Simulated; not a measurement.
# O6RbClGe4, a composed functional: a self-consistent calculation at fixed positions

Program: an electronic-structure code (development build), plane waves with its own PAW datasets. The cell is a known structure type with other elements put in, at an estimated volume. It was generated, and needn't be a real material.

## Input

Lengths are in Å, energies in eV and positions fractional. Keys for the starting density, mixing and convergence are left out.

```yaml
crystal:
  lattice:
    - [5.238204, 0.0, 0.0]
    - [-2.619102, 4.536422, 0.0]
    - [0.0, 0.0, 8.856674]
  atoms:
    - { symbol: O, position: [0.5, 0.0, 0.3136] }
    - { symbol: O, position: [0.5, 0.5, 0.3136] }
    - { symbol: O, position: [0.0, 0.5, 0.3136] }
    - { symbol: O, position: [0.0, 0.5, 0.6864] }
    - { symbol: O, position: [0.5, 0.5, 0.6864] }
    - { symbol: O, position: [0.5, 0.0, 0.6864] }
    - { symbol: Rb, position: [0.0, 0.0, 0.5] }
    - { symbol: Cl, position: [0.0, 0.0, 0.0] }
    - { symbol: Ge, position: [0.3333, 0.6667, 0.20533] }
    - { symbol: Ge, position: [0.6666, 0.3333, 0.20533] }
    - { symbol: Ge, position: [0.3333, 0.6667, 0.79467] }
    - { symbol: Ge, position: [0.6667, 0.3334, 0.79467] }
kpoints:
  mp_grid: { grid: [4, 4, 2], shift: [0.0, 0.0, 0.0] }
magnetization:
  spin_polarized: false
scf:
  occupations: { method: gaussian, width: 0.011 }
  lower_state_search: "off"
hamiltonian:
  pseudopotentials: { kind: paw }
  xc: { exchange: r2scan, correlation: pbesol }
basis:
  ecutwfc: 500
```

## Result

- Free energy: -25023.4517 eV per cell, -2085.2876 eV per atom (its zero depends on the PAW datasets)
- Energy extrapolated to zero smearing: -25023.4517 eV per cell
- Valence electrons: 108
- k-points at the start of the run: 14
- Spin: not polarised

Electrons near each atom are the smooth valence density's integral over a sphere (radii in Å: O 0.95, Rb 1.40, Cl 1.28, Ge 1.40). The spheres may overlap, only waves up to 11 Å⁻¹ are summed, and the values aren't ionic charges.

| Atom | Electrons |
|---|---|
| O 1 | 5.80 |
| O 2 | 5.80 |
| O 3 | 5.80 |
| O 4 | 5.80 |
| O 5 | 5.80 |
| O 6 | 5.80 |
| Rb 7 | 7.49 |
| Cl 8 | 6.21 |
| Ge 9 | 13.99 |
| Ge 10 | 13.99 |
| Ge 11 | 13.99 |
| Ge 12 | 13.99 |

Long-wave Fourier components of the smooth valence density, as its integral over the cell times exp(-iG·r), in electrons:

| h k l | d, Å | Re | Im |
|---|---|---|---|
| 0 0 1 | 8.857 | -0.61 | 0.00 |
| 1 0 0 | 4.536 | -22.0 | 0.00 |
| 0 1 0 | 4.536 | -22.0 | 0.00 |
| 1 -1 0 | 4.536 | -22.0 | -0.01 |
| 0 0 2 | 4.428 | -48.8 | 0.00 |
| 1 0 1 | 4.038 | -2.86 | 0.00 |
| 1 0 -1 | 4.038 | -2.85 | -0.01 |
| 0 1 1 | 4.038 | -2.86 | 0.00 |
| 0 1 -1 | 4.038 | -2.85 | 0.01 |
| 1 -1 1 | 4.038 | -2.86 | 0.00 |
| 1 -1 -1 | 4.038 | -2.86 | 0.00 |
| 1 0 2 | 3.169 | 31.2 | 0.01 |
| 1 0 -2 | 3.169 | 31.2 | 0.00 |
| 0 1 2 | 3.169 | 31.2 | -0.01 |

This state isn't known to be the ground state.
